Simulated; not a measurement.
# SnTaC3, PBEsol: a self-consistent calculation at fixed positions

Program: an electronic-structure code (development build), plane waves with its own PAW datasets. The cell is a known structure type with other elements put in, at an estimated volume. It was generated, and needn't be a real material.

## Input

Lengths are in Å, energies in eV and positions fractional. Keys for the starting density, mixing and convergence are left out.

```yaml
crystal:
  lattice:
    - [3.801959, 0.0, 0.0]
    - [0.0, 3.801959, 0.0]
    - [0.0, 0.0, 3.801959]
  atoms:
    - { symbol: Sn, position: [0.0, 0.0, 0.0] }
    - { symbol: Ta, position: [0.5, 0.5, 0.5] }
    - { symbol: C, position: [0.0, 0.5, 0.5] }
    - { symbol: C, position: [0.5, 0.0, 0.5] }
    - { symbol: C, position: [0.5, 0.5, 0.0] }
kpoints:
  mp_grid: { grid: [5, 5, 5], shift: [0.0, 0.0, 0.0] }
magnetization:
  spin_polarized: false
scf:
  occupations: { method: gaussian, width: 0.0615 }
  lower_state_search: "off"
hamiltonian:
  pseudopotentials: { kind: paw }
  xc: pbesol
basis:
  ecutwfc: 420
```

## Result

- Free energy: -16484.3901 eV per cell, -3296.8780 eV per atom (its zero depends on the PAW datasets)
- Energy extrapolated to zero smearing: -16484.3864 eV per cell
- Valence electrons: 39
- k-points at the start of the run: 10
- Spin: not polarised

Electrons near each atom are the smooth valence density's integral over a sphere (radii in Å: Sn 1.40, Ta 1.40, C 1.06). The spheres may overlap, only waves up to 11 Å⁻¹ are summed, and the values aren't ionic charges.

| Atom | Electrons |
|---|---|
| Sn 1 | 12.16 |
| Ta 2 | 13.37 |
| C 3 | 3.99 |
| C 4 | 3.99 |
| C 5 | 3.99 |

Long-wave Fourier components of the smooth valence density, as its integral over the cell times exp(-iG·r), in electrons:

| h k l | d, Å | Re | Im |
|---|---|---|---|
| 0 0 1 | 3.802 | -1.63 | 0.00 |
| 0 1 0 | 3.802 | -1.63 | 0.00 |
| 1 0 0 | 3.802 | -1.63 | 0.00 |
| 0 1 1 | 2.688 | 11.1 | 0.00 |
| 0 1 -1 | 2.688 | 11.1 | 0.00 |
| 1 0 1 | 2.688 | 11.1 | 0.00 |
| 1 0 -1 | 2.688 | 11.1 | 0.00 |
| 1 1 0 | 2.688 | 11.1 | 0.00 |
| 1 -1 0 | 2.688 | 11.1 | 0.00 |
| 1 1 1 | 2.195 | 6.12 | 0.00 |
| 1 1 -1 | 2.195 | 6.12 | 0.00 |
| 1 -1 1 | 2.195 | 6.12 | 0.00 |
| 1 -1 -1 | 2.195 | 6.12 | 0.00 |
| 0 0 2 | 1.901 | 11.2 | 0.00 |

This state isn't known to be the ground state.
